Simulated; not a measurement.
# LaBe, a composed functional: a self-consistent calculation at fixed positions

Program: an electronic-structure code (development build), plane waves with its own PAW datasets. The cell is a known structure type with other elements put in, then strained and with its atoms displaced. It was generated, and needn't be a real material.

## Input

Lengths are in Å, energies in eV and positions fractional. Keys for the starting density, mixing and convergence are left out.

```yaml
crystal:
  lattice:
    - [3.372936, 0.000995, -0.004561]
    - [0.000995, 3.385052, -0.003483]
    - [-0.004561, -0.003483, 3.362864]
  atoms:
    - { symbol: La, position: [0.509716, 0.452568, 0.483829] }
    - { symbol: Be, position: [0.995056, 0.011907, 0.009792] }
kpoints:
  mp_grid: { grid: [5, 5, 5], shift: [0.0, 0.0, 0.0] }
magnetization:
  spin_polarized: false
scf:
  occupations: { method: fermi_dirac, width: 0.0202 }
  lower_state_search: "off"
hamiltonian:
  pseudopotentials: { kind: paw }
  xc: { exchange: { b88: 0.82, slater: 0.18 }, correlation: lda }
basis:
  ecutwfc: 420
```

## Result

- Free energy: -6385.7445 eV per cell, -3192.8722 eV per atom (its zero depends on the PAW datasets)
- Energy extrapolated to zero smearing: -6385.7434 eV per cell
- Valence electrons: 13
- k-points at the start of the run: 63
- Spin: not polarised

Electrons near each atom are the smooth valence density's integral over a sphere (radii in Å: La 1.40, Be 1.31). The spheres may overlap, only waves up to 11 Å⁻¹ are summed, and the values aren't ionic charges.

| Atom | Electrons |
|---|---|
| La 1 | 8.48 |
| Be 2 | 1.84 |

Long-wave Fourier components of the smooth valence density, as its integral over the cell times exp(-iG·r), in electrons:

| h k l | d, Å | Re | Im |
|---|---|---|---|
| 0 1 0 | 3.385 | -3.85 | -1.53 |
| 1 0 0 | 3.373 | -4.03 | 0.33 |
| 0 0 1 | 3.363 | -3.99 | -0.55 |
| 1 1 0 | 2.390 | 2.62 | 0.55 |
| 1 -1 0 | 2.389 | 2.53 | -0.81 |
| 0 1 -1 | 2.388 | 2.64 | 0.46 |
| 1 0 -1 | 2.385 | 2.65 | -0.36 |
| 0 1 1 | 2.383 | 2.48 | 0.89 |
| 1 0 1 | 2.378 | 2.67 | 0.09 |
| 1 1 -1 | 1.951 | -1.36 | -0.19 |
| 1 -1 -1 | 1.948 | -1.23 | 0.62 |
| 1 -1 1 | 1.947 | -1.32 | 0.35 |
| 1 1 1 | 1.945 | -1.29 | -0.46 |
| 0 2 0 | 1.692 | 0.41 | 0.31 |

This state isn't known to be the ground state.
